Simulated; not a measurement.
# AsAl, PBE0: a self-consistent calculation at fixed positions

Program: an electronic-structure code (development build), plane waves with its own PAW datasets. The cell is a known structure type with other elements put in, then strained and with its atoms displaced. It was generated, and needn't be a real material.

## Input

Lengths are in Å, energies in eV and positions fractional. Keys for the starting density, mixing and convergence are left out.

```yaml
crystal:
  lattice:
    - [0.075688, 2.764908, 2.788362]
    - [2.789901, -0.008145, 2.872194]
    - [2.78417, 2.84301, -0.002414]
  atoms:
    - { symbol: As, position: [0.226103, 0.214041, 0.276395] }
    - { symbol: Al, position: [0.013294, 0.021103, 0.948925] }
kpoints:
  mp_grid: { grid: [4, 3, 3], shift: [0, 0, 0] }
magnetization:
  spin_polarized: false
scf:
  occupations: { method: gaussian, width: 0.01 }
hamiltonian:
  pseudopotentials: { kind: paw }
  xc: pbe0
basis:
  ecutwfc: 420
```

## Result

The hybrid ran on the mesh above. Its free energy and density were then corrected to a 6×6×6 mesh, by adding the change that a PBE run showed between the two meshes.

- Free energy: -5395.9799 eV per cell, -2697.9899 eV per atom (its zero depends on the PAW datasets)
- Valence electrons: 18
- k-points at the start of the run: 19
- Spin: not polarised

Electrons near each atom are the smooth valence density's integral over a sphere (radii in Å: As 1.40, Al 1.40). The spheres may overlap, only waves up to 11 Å⁻¹ are summed, and the values aren't ionic charges.

| Atom | Electrons |
|---|---|
| As 1 | 14.43 |
| Al 2 | 2.33 |

Long-wave Fourier components of the smooth valence density, as its integral over the cell times exp(-iG·r), in electrons:

| h k l | d, Å | Re | Im |
|---|---|---|---|
| 0 1 0 | 3.264 | 3.05 | -10.5 |
| 0 0 1 | 3.255 | -1.16 | -10.4 |
| 1 1 1 | 3.254 | -1.59 | 10.5 |
| 1 0 0 | 3.137 | 2.12 | -10.4 |
| 1 1 0 | 2.829 | -8.69 | -3.64 |
| 1 0 1 | 2.806 | -9.33 | 0.25 |
| 0 1 1 | 2.748 | -9.17 | -0.52 |
| 0 1 -1 | 2.024 | 6.54 | 2.77 |
| 1 2 1 | 2.001 | 6.40 | 3.00 |
| 1 1 2 | 1.989 | 6.86 | 0.25 |
| 2 1 1 | 1.962 | 6.41 | 2.45 |
| 1 0 -1 | 1.942 | 6.38 | 2.18 |
| 1 -1 0 | 1.938 | 6.81 | -0.52 |
| 1 2 0 | 1.725 | -3.63 | 4.90 |

This state isn't known to be the ground state.
